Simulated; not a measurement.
# GeBaGaH, PBE: a self-consistent calculation at fixed positions

Program: an electronic-structure code (development build), plane waves with its own PAW datasets. The cell matches entry 4124015 of the Crystallography Open Database, at 0.979 times its volume per atom.

## Input

Lengths are in Å, energies in eV and positions fractional. Keys for the starting density, mixing and convergence are left out.

```yaml
crystal:
  lattice:
    - [2.152103, 3.727552, 0.0]
    - [-2.152103, 3.727552, 0.0]
    - [0.0, 0.0, 5.15335]
  atoms:
    - { symbol: Ge, position: [0.3333, 0.3334, 0.4437] }
    - { symbol: Ba, position: [0.0, 0.0, 0.0] }
    - { symbol: Ga, position: [0.6667, 0.6666, 0.5432] }
    - { symbol: H, position: [0.6667, 0.6666, 0.873] }
kpoints:
  mp_grid: { grid: [5, 5, 4], shift: [0.0, 0.0, 0.0] }
magnetization:
  spin_polarized: false
scf:
  occupations: { method: fermi_dirac, width: 0.0406 }
  lower_state_search: "off"
hamiltonian:
  pseudopotentials: { kind: paw }
  xc: pbe
basis:
  ecutwfc: 420
```

## Result

- Free energy: -14045.3973 eV per cell, -3511.3493 eV per atom (its zero depends on the PAW datasets)
- Energy extrapolated to zero smearing: -14045.3972 eV per cell
- Valence electrons: 38
- k-points at the start of the run: 33
- Spin: not polarised

Electrons near each atom are the smooth valence density's integral over a sphere (radii in Å: Ge 1.40, Ba 1.40, Ga 1.40, H 0.66). The spheres may overlap, only waves up to 11 Å⁻¹ are summed, and the values aren't ionic charges.

| Atom | Electrons |
|---|---|
| Ge 1 | 13.05 |
| Ba 2 | 7.42 |
| Ga 3 | 12.23 |
| H 4 | 0.69 |

Long-wave Fourier components of the smooth valence density, as its integral over the cell times exp(-iG·r), in electrons:

| h k l | d, Å | Re | Im |
|---|---|---|---|
| 0 0 1 | 5.153 | -15.0 | -0.56 |
| 1 1 0 | 3.728 | -6.15 | 0.01 |
| 1 0 0 | 3.728 | -6.15 | -0.01 |
| 0 1 0 | 3.728 | -6.16 | -0.01 |
| 1 0 1 | 3.020 | 6.63 | 0.97 |
| 1 0 -1 | 3.020 | 17.7 | 0.53 |
| 1 1 1 | 3.020 | 17.7 | -0.53 |
| 1 1 -1 | 3.020 | 6.63 | -0.97 |
| 0 1 1 | 3.020 | 6.64 | 0.96 |
| 0 1 -1 | 3.020 | 17.7 | 0.53 |
| 0 0 2 | 2.577 | 16.1 | 2.06 |
| 2 1 0 | 2.152 | 16.9 | 0.00 |
| 1 2 0 | 2.152 | 16.9 | 0.00 |
| 1 -1 0 | 2.152 | 16.9 | 0.00 |

This state isn't known to be the ground state.
